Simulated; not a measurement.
# LiCs2F6Sb, a composed functional: a self-consistent calculation at fixed positions

Program: an electronic-structure code (development build), plane waves with its own PAW datasets. The cell is a known structure type with other elements put in, at an estimated volume, with no exact symmetry. It was generated, and needn't be a real material.

## Input

Lengths are in Å, energies in eV and positions fractional. Keys for the starting density, mixing and convergence are left out.

```yaml
crystal:
  lattice:
    - [3.19617419, 5.56480864, 0.04818927]
    - [-3.18838078, 5.56030815, 0.01401698]
    - [0.02781274, 0.02923037, 5.33023604]
  atoms:
    - { symbol: Li, position: [0.020581, 0.996459, 0.506762] }
    - { symbol: Cs, position: [0.310644, 0.380253, 0.262704] }
    - { symbol: Cs, position: [0.690627, 0.650763, 0.728472] }
    - { symbol: F, position: [0.141775, 0.153282, 0.755916] }
    - { symbol: F, position: [0.734108, 0.113858, 0.742918] }
    - { symbol: F, position: [0.123799, 0.706321, 0.740201] }
    - { symbol: F, position: [0.254912, 0.878098, 0.233669] }
    - { symbol: F, position: [0.873691, 0.868667, 0.245219] }
    - { symbol: F, position: [0.872481, 0.235475, 0.223562] }
    - { symbol: Sb, position: [0.053016, 0.974872, 0.012292] }
kpoints:
  mp_grid: { grid: [3, 3, 4], shift: [0.0, 0.5, 0.5] }
magnetization:
  spin_polarized: false
scf:
  occupations: { method: fermi_dirac }
  lower_state_search: "off"
hamiltonian:
  pseudopotentials: { kind: paw }
  xc: { exchange: { slater: 0.76, rpw86: 0.24 }, correlation: pbe }
basis:
  ecutwfc: 420
```

## Result

- Free energy: -22315.4551 eV per cell, -2231.5455 eV per atom (its zero depends on the PAW datasets)
- Energy extrapolated to zero smearing: -22315.4551 eV per cell
- Valence electrons: 78
- k-points at the start of the run: 18
- Spin: not polarised

Electrons near each atom are the smooth valence density's integral over a sphere (radii in Å: Li 1.40, Cs 1.40, F 0.96, Sb 1.40). The spheres may overlap, only waves up to 11 Å⁻¹ are summed, and the values aren't ionic charges.

| Atom | Electrons |
|---|---|
| Li 1 | 3.67 |
| Cs 2 | 6.66 |
| Cs 3 | 6.66 |
| F 4 | 6.70 |
| F 5 | 6.65 |
| F 6 | 6.69 |
| F 7 | 6.97 |
| F 8 | 6.71 |
| F 9 | 6.78 |
| Sb 10 | 14.83 |

Long-wave Fourier components of the smooth valence density, as its integral over the cell times exp(-iG·r), in electrons:

| h k l | d, Å | Re | Im |
|---|---|---|---|
| 1 1 0 | 5.562 | 23.2 | 0.83 |
| 1 0 0 | 5.540 | 26.6 | -4.57 |
| 0 1 0 | 5.534 | 23.2 | 2.20 |
| 0 0 1 | 5.330 | 9.85 | -0.38 |
| 1 1 1 | 3.870 | 10.6 | -8.14 |
| 1 0 1 | 3.869 | 5.89 | -4.65 |
| 0 1 -1 | 3.846 | 10.1 | 3.11 |
| 0 1 1 | 3.832 | 8.80 | -1.97 |
| 1 1 -1 | 3.827 | 8.31 | 1.91 |
| 1 0 -1 | 3.813 | 11.5 | -2.03 |
| 2 1 0 | 3.208 | 8.98 | -2.59 |
| 1 2 0 | 3.205 | 10.3 | -2.19 |
| 1 -1 0 | 3.192 | 10.8 | -2.40 |
| 2 2 0 | 2.781 | -6.99 | -1.27 |

This state isn't known to be the ground state.
